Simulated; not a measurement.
# Se2Co2, PBE with spin-orbit coupling: a self-consistent calculation at fixed positions

Program: an electronic-structure code (development build), plane waves with its own PAW datasets. The cell matches entry 1540201 of the Crystallography Open Database, at 1.020 times its volume per atom.

## Input

Lengths are in Å, energies in eV and positions fractional. Keys for the starting density, mixing and convergence are left out.

```yaml
crystal:
  lattice:
    - [1.821922, 3.15566, 0.0]
    - [-1.821922, 3.15566, 0.0]
    - [0.0, 0.0, 5.234252]
  atoms:
    - { symbol: Se, position: [0.3333, 0.3334, 0.25] }
    - { symbol: Se, position: [0.6666, 0.6667, 0.75] }
    - { symbol: Co, position: [0.0, 0.0, 0.0] }
    - { symbol: Co, position: [0.0, 0.0, 0.5] }
kpoints:
  mp_grid: { grid: [6, 6, 4], shift: [0.0, 0.0, 0.0] }
magnetization:
  noncollinear: true
  spin_orbit: true
scf:
  occupations: { method: fermi_dirac }
hamiltonian:
  pseudopotentials: { kind: paw_fr }
  xc: pbe
basis:
  ecutwfc: 420
```

## Result

- Free energy: -21191.8216 eV per cell, -5297.9554 eV per atom (its zero depends on the PAW datasets)
- Energy extrapolated to zero smearing: -21191.7484 eV per cell
- Valence electrons: 66
- k-points at the start of the run: 39
- Spin: spinor wavefunctions, with every site's spin moment under 0.01 μB

Electrons near each atom are the smooth valence density's integral over a sphere (radii in Å: Se 1.40, Co 1.39). The spheres may overlap, only waves up to 11 Å⁻¹ are summed, and the values aren't ionic charges.

| Atom | Electrons |
|---|---|
| Se 1 | 15.17 |
| Se 2 | 15.17 |
| Co 3 | 16.87 |
| Co 4 | 16.87 |

Long-wave Fourier components of the smooth valence density, as its integral over the cell times exp(-iG·r), in electrons:

| h k l | d, Å | Re | Im |
|---|---|---|---|
| 0 1 0 | 3.156 | 14.7 | 0.00 |
| 1 0 0 | 3.156 | 14.7 | 0.00 |
| 1 1 0 | 3.156 | 14.7 | 0.00 |
| 0 1 1 | 2.703 | -17.5 | 0.01 |
| 0 1 -1 | 2.703 | 17.5 | -0.01 |
| 1 0 1 | 2.703 | -17.5 | -0.01 |
| 1 0 -1 | 2.703 | 17.5 | 0.01 |
| 1 1 1 | 2.703 | 17.5 | 0.00 |
| 1 1 -1 | 2.703 | -17.5 | 0.00 |
| 0 0 2 | 2.617 | 3.72 | 0.00 |
| 0 1 2 | 2.014 | 27.1 | 0.00 |
| 0 1 -2 | 2.014 | 27.1 | 0.00 |
| 1 0 2 | 2.014 | 27.1 | 0.00 |
| 1 0 -2 | 2.014 | 27.1 | 0.00 |

This state isn't known to be the ground state.
